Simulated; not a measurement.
# Ag2Na6Br4, a composed functional: a self-consistent calculation at fixed positions

Program: an electronic-structure code (development build), plane waves with its own PAW datasets. The cell is a known structure type with other elements put in, at an estimated volume. It was generated, and needn't be a real material.

## Input

Lengths are in Å, energies in eV and positions fractional. Keys for the starting density, mixing and convergence are left out.

```yaml
crystal:
  lattice:
    - [0.0, 0.0, 7.218938]
    - [6.678774, 0.0, 0.0]
    - [3.339387, 6.585082, -3.609469]
  atoms:
    - { symbol: Ag, position: [0.0, 0.0, 0.0] }
    - { symbol: Ag, position: [0.5, 0.0, 0.0] }
    - { symbol: Na, position: [0.25, 0.5, 0.0] }
    - { symbol: Na, position: [0.75, 0.5, 0.0] }
    - { symbol: Br, position: [0.1303, 0.138, 0.2606] }
    - { symbol: Br, position: [0.8697, 0.862, 0.7394] }
    - { symbol: Br, position: [0.3697, 0.3986, 0.7394] }
    - { symbol: Br, position: [0.6303, 0.6014, 0.2606] }
    - { symbol: Na, position: [0.4797, 0.7703, 0.4594] }
    - { symbol: Na, position: [0.0203, 0.2297, 0.5406] }
    - { symbol: Na, position: [0.5203, 0.2297, 0.5406] }
    - { symbol: Na, position: [0.9797, 0.7703, 0.4594] }
kpoints:
  mp_grid: { grid: [3, 3, 3], shift: [0.0, 0.0, 0.0] }
magnetization:
  spin_polarized: false
scf:
  occupations: { method: gaussian, width: 0.2333 }
  lower_state_search: "off"
hamiltonian:
  pseudopotentials: { kind: paw }
  xc: { exchange: r2scan, correlation: pbe }
basis:
  ecutwfc: 500
```

## Result

- Free energy: -35315.3641 eV per cell, -2942.9470 eV per atom (its zero depends on the PAW datasets)
- Energy extrapolated to zero smearing: -35315.2992 eV per cell
- Valence electrons: 120
- k-points at the start of the run: 8
- Spin: not polarised

Electrons near each atom are the smooth valence density's integral over a sphere (radii in Å: Ag 1.40, Na 1.40, Br 1.40). The spheres may overlap, only waves up to 11 Å⁻¹ are summed, and the values aren't ionic charges.

| Atom | Electrons |
|---|---|
| Ag 1 | 18.09 |
| Ag 2 | 18.09 |
| Na 3 | 8.21 |
| Na 4 | 8.21 |
| Br 5 | 6.23 |
| Br 6 | 6.23 |
| Br 7 | 6.23 |
| Br 8 | 6.23 |
| Na 9 | 8.25 |
| Na 10 | 8.25 |
| Na 11 | 8.25 |
| Na 12 | 8.25 |

Long-wave Fourier components of the smooth valence density, as its integral over the cell times exp(-iG·r), in electrons:

| h k l | d, Å | Re | Im |
|---|---|---|---|
| 0 0 1 | 6.585 | 17.9 | 0.00 |
| 0 1 0 | 5.957 | 20.4 | 0.00 |
| 0 1 1 | 5.957 | 20.4 | 0.00 |
| 1 1 1 | 3.932 | -16.6 | 0.00 |
| 1 1 -1 | 3.932 | 16.6 | 0.00 |
| 1 -1 0 | 3.932 | 16.6 | 0.00 |
| 1 -1 -2 | 3.932 | -16.6 | 0.00 |
| 0 1 2 | 3.668 | 5.31 | 0.00 |
| 0 1 -1 | 3.668 | 5.31 | 0.00 |
| 2 0 -1 | 3.610 | 1.30 | 0.00 |
| 0 2 1 | 3.339 | 55.2 | 0.00 |
| 0 0 2 | 3.292 | 51.2 | 0.00 |
| 2 0 0 | 3.165 | 37.9 | 0.00 |
| 2 0 -2 | 3.165 | 37.9 | 0.00 |

This state isn't known to be the ground state.
